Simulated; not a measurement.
# Ni2PdLi, PBE: a self-consistent calculation at fixed positions

Program: an electronic-structure code (development build), plane waves with its own PAW datasets. The cell is a known structure type with other elements put in, at an estimated volume, with no exact symmetry. It was generated, and needn't be a real material.

## Input

Lengths are in Å, energies in eV and positions fractional. Keys for the starting density, mixing and convergence are left out.

```yaml
crystal:
  lattice:
    - [0.003495, 2.831288, 2.84324]
    - [2.823916, 0.010012, 2.836722]
    - [2.834234, 2.835089, -0.000307]
  atoms:
    - { symbol: Ni, position: [0.293328, 0.240581, 0.23444], spin: 1.9, spin_axis: [-0.42618, 0.77284, 0.47019] }
    - { symbol: Ni, position: [0.765044, 0.718639, 0.778828], spin: 1.9, spin_axis: [-0.9478, -0.06555, 0.31205] }
    - { symbol: Pd, position: [0.992524, 0.997816, 0.002842] }
    - { symbol: Li, position: [0.557277, 0.498455, 0.45753] }
kpoints:
  mp_grid: { grid: [6, 6, 6], shift: [0.5, 0.0, 0.0] }
magnetization:
  noncollinear: true
  spin_orbit: false
scf:
  occupations: { method: fermi_dirac }
hamiltonian:
  pseudopotentials: { kind: paw }
  xc: pbe
basis:
  ecutwfc: 420
```

## Result

The moments were held by a constraint that the input above leaves out: spin_locking {"lock_directions": true}.

- Free energy: -18856.4538 eV per cell, -4714.1134 eV per atom (its zero depends on the PAW datasets)
- Energy extrapolated to zero smearing: -18856.3586 eV per cell
- Valence electrons: 57
- k-points at the start of the run: 108
- Spin: spinor wavefunctions
- Total spin moment of the cell: about (-0.4, 0.2, 0.2) μB

Electrons near each atom are the smooth valence density's integral over a sphere (radii in Å: Ni 1.38, Pd 1.40, Li 1.40). The spheres may overlap, only waves up to 11 Å⁻¹ are summed, and the values aren't ionic charges. The spin moments are the program's own, under a smooth weight round each atom that overlaps its neighbours', so an atom can show some of a neighbour's spin and they needn't add up to the total.

| Atom | Electrons | Spin moment (x, y, z), μB |
|---|---|---|
| Ni 1 | 17.78 | -0.11, 0.20, 0.12 |
| Ni 2 | 17.77 | -0.23, -0.02, 0.07 |
| Pd 3 | 17.75 | -0.05, 0.03, 0.03 |
| Li 4 | 3.53 | 0.00, 0.00, 0.00 |

Long-wave Fourier components of the smooth valence density, as its integral over the cell times exp(-iG·r), in electrons:

| h k l | d, Å | Re | Im |
|---|---|---|---|
| 0 0 1 | 3.276 | 14.4 | -0.93 |
| 1 1 1 | 3.275 | 10.9 | 0.65 |
| 1 0 0 | 3.270 | 8.01 | 1.76 |
| 0 1 0 | 3.260 | 8.42 | -0.10 |
| 1 1 0 | 2.840 | -13.3 | 1.48 |
| 1 0 1 | 2.828 | -12.8 | 6.06 |
| 0 1 1 | 2.827 | -13.4 | -1.82 |
| 2 1 1 | 2.006 | 28.8 | -5.75 |
| 1 0 -1 | 2.006 | 28.8 | -3.27 |
| 1 1 2 | 2.004 | 29.4 | -2.43 |
| 0 1 -1 | 2.002 | 29.0 | 3.32 |
| 1 2 1 | 2.001 | 29.7 | 0.96 |
| 1 -1 0 | 1.995 | 28.6 | -6.70 |
| 2 1 0 | 1.713 | 8.89 | 0.45 |
